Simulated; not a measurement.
# Al2Si2Na2, PBE: a self-consistent calculation at fixed positions

Program: an electronic-structure code (development build), plane waves with its own PAW datasets. The cell is strained, with displaced atoms. It was generated, and needn't be a real material.

## Input

Lengths are in Å, energies in eV and positions fractional. Keys for the starting density, mixing and convergence are left out.

```yaml
crystal:
  lattice:
    - [4.080393, 0.102997, -0.062111]
    - [0.102997, 4.119438, 0.021483]
    - [-0.110838, 0.038336, 7.485858]
  atoms:
    - { symbol: Al, position: [0.757095, 0.242795, 0.996507] }
    - { symbol: Al, position: [0.249477, 0.766551, 0.981958] }
    - { symbol: Si, position: [0.259815, 0.211538, 0.23019] }
    - { symbol: Si, position: [0.745772, 0.756036, 0.775142] }
    - { symbol: Na, position: [0.24271, 0.22089, 0.628471] }
    - { symbol: Na, position: [0.723076, 0.763731, 0.383605] }
kpoints:
  mp_grid: { grid: [5, 5, 3], shift: [0.0, 0.0, 0.0] }
magnetization:
  spin_polarized: false
scf:
  occupations: { method: fermi_dirac }
  lower_state_search: "off"
hamiltonian:
  pseudopotentials: { kind: paw }
  xc: pbe
basis:
  ecutwfc: 420
```

## Result

- Free energy: -5319.5592 eV per cell, -886.5932 eV per atom (its zero depends on the PAW datasets)
- Energy extrapolated to zero smearing: -5319.5298 eV per cell
- Valence electrons: 32
- k-points at the start of the run: 38
- Spin: not polarised

Electrons near each atom are the smooth valence density's integral over a sphere (radii in Å: Al 1.40, Si 1.40, Na 1.40). The spheres may overlap, only waves up to 11 Å⁻¹ are summed, and the values aren't ionic charges.

| Atom | Electrons |
|---|---|
| Al 1 | 2.06 |
| Al 2 | 2.09 |
| Si 3 | 3.17 |
| Si 4 | 3.31 |
| Na 5 | 8.31 |
| Na 6 | 8.31 |

Long-wave Fourier components of the smooth valence density, as the integral over the cell of the density times exp(-iG·r), in electrons:

| h k l | d, Å | Re | Im |
|---|---|---|---|
| 0 0 1 | 7.483 | -6.45 | 0.74 |
| 0 1 0 | 4.115 | 2.80 | 0.17 |
| 1 0 0 | 4.075 | -1.05 | -0.08 |
| 0 0 2 | 3.741 | -1.13 | 0.34 |
| 1 0 -1 | 3.626 | -5.78 | -1.35 |
| 0 1 1 | 3.624 | 5.18 | -0.20 |
| 0 1 -1 | 3.589 | -7.51 | -0.58 |
| 1 0 1 | 3.534 | 7.26 | 0.85 |
| 1 1 0 | 2.972 | -14.3 | -2.28 |
| 1 -1 0 | 2.825 | 13.7 | 0.53 |
| 1 0 -2 | 2.799 | 13.2 | 2.34 |
| 0 1 2 | 2.784 | -13.4 | 0.26 |
| 1 1 -1 | 2.775 | 9.03 | 1.58 |
| 0 1 -2 | 2.753 | 13.0 | 1.58 |

This state isn't known to be the ground state.
